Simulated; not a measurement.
# VNd2, PBE +U: a self-consistent calculation at fixed positions

Program: an electronic-structure code (development build), plane waves with its own PAW datasets. The cell is a known structure type with other elements put in, at an estimated volume. It was generated, and needn't be a real material.

## Input

Lengths are in Å, energies in eV and positions fractional. Keys for the starting density, mixing and convergence are left out.

```yaml
crystal:
  lattice:
    - [0.0, 3.32613486, 3.32613486]
    - [3.32613486, 0.0, 3.32613486]
    - [3.32613486, 3.32613486, 0.0]
  atoms:
    - { symbol: V, position: [0.0, 0.0, 0.0], spin: 2, spin_axis: [0.70711, 0.70711, 0.0] }
    - { symbol: Nd, position: [0.25, 0.25, 0.25], spin: -3, spin_axis: [0.70711, 0.70711, 0.0] }
    - { symbol: Nd, position: [0.75, 0.75, 0.75], spin: 3, spin_axis: [0.70711, 0.70711, 0.0] }
kpoints:
  mp_grid: { grid: [5, 5, 5], shift: [0.0, 0.0, 0.0] }
magnetization:
  noncollinear: true
  spin_orbit: false
scf:
  occupations: { method: fermi_dirac }
hamiltonian:
  pseudopotentials: { kind: paw }
  xc: pbe
  hubbard:
    projectors: all-electron-ortho-atomic
    sites: [{ species: Nd, l: f, u: 5.12, j: 0.66 }]
basis:
  ecutwfc: 420
```

## Result

- Free energy: -17571.8463 eV per cell, -5857.2821 eV per atom (its zero depends on the PAW datasets)
- Energy extrapolated to zero smearing: -17571.7835 eV per cell
- Valence electrons: 41
- k-points at the start of the run: 45
- Spin: spinor wavefunctions
- Total spin moment of the cell: about (1.5, 1.5, 0.0) μB

Electrons near each atom are the smooth valence density's integral over a sphere (radii in Å: V 1.40, Nd 1.40). The spheres may overlap, only waves up to 11 Å⁻¹ are summed, and the values aren't ionic charges. The spin moments are the program's own, under a smooth weight round each atom that overlaps its neighbours', so an atom can show some of a neighbour's spin and they needn't add up to the total.

| Atom | Electrons | Spin moment (x, y, z), μB |
|---|---|---|
| V 1 | 12.36 | 1.15, 1.15, 0.00 |
| Nd 2 | 11.78 | -1.98, -1.98, 0.00 |
| Nd 3 | 11.77 | 2.06, 2.06, 0.00 |

Eigenvalues of the Hubbard occupation matrices (spin and orbital together):

- Nd 2 4f: 0.00 0.01 0.01 0.01 0.01 0.01 0.01 0.01 0.01 0.01 0.01 0.99 0.99 0.99
- Nd 3 4f: 0.00 0.01 0.01 0.01 0.01 0.01 0.01 0.01 0.01 0.01 0.01 1.00 1.00 1.00

Long-wave Fourier components of the smooth valence density, as its integral over the cell times exp(-iG·r), in electrons:

| h k l | d, Å | Re | Im |
|---|---|---|---|
| 0 0 1 | 3.841 | 9.75 | 0.00 |
| 0 1 0 | 3.841 | 9.75 | 0.00 |
| 1 0 0 | 3.841 | 9.75 | 0.00 |
| 1 1 1 | 3.841 | 9.75 | 0.00 |
| 0 1 1 | 3.326 | -5.67 | 0.00 |
| 1 0 1 | 3.326 | -5.67 | 0.00 |
| 1 1 0 | 3.326 | -5.67 | 0.00 |
| 0 1 -1 | 2.352 | 15.7 | 0.00 |
| 1 0 -1 | 2.352 | 15.7 | 0.00 |
| 1 1 2 | 2.352 | 15.7 | 0.00 |
| 1 2 1 | 2.352 | 15.7 | 0.00 |
| 1 -1 0 | 2.352 | 15.7 | 0.00 |
| 2 1 1 | 2.352 | 15.7 | 0.00 |
| 0 1 2 | 2.006 | 5.71 | 0.00 |

This state isn't known to be the ground state. An open f shell has many self-consistent states, and a run often ends in a higher one.
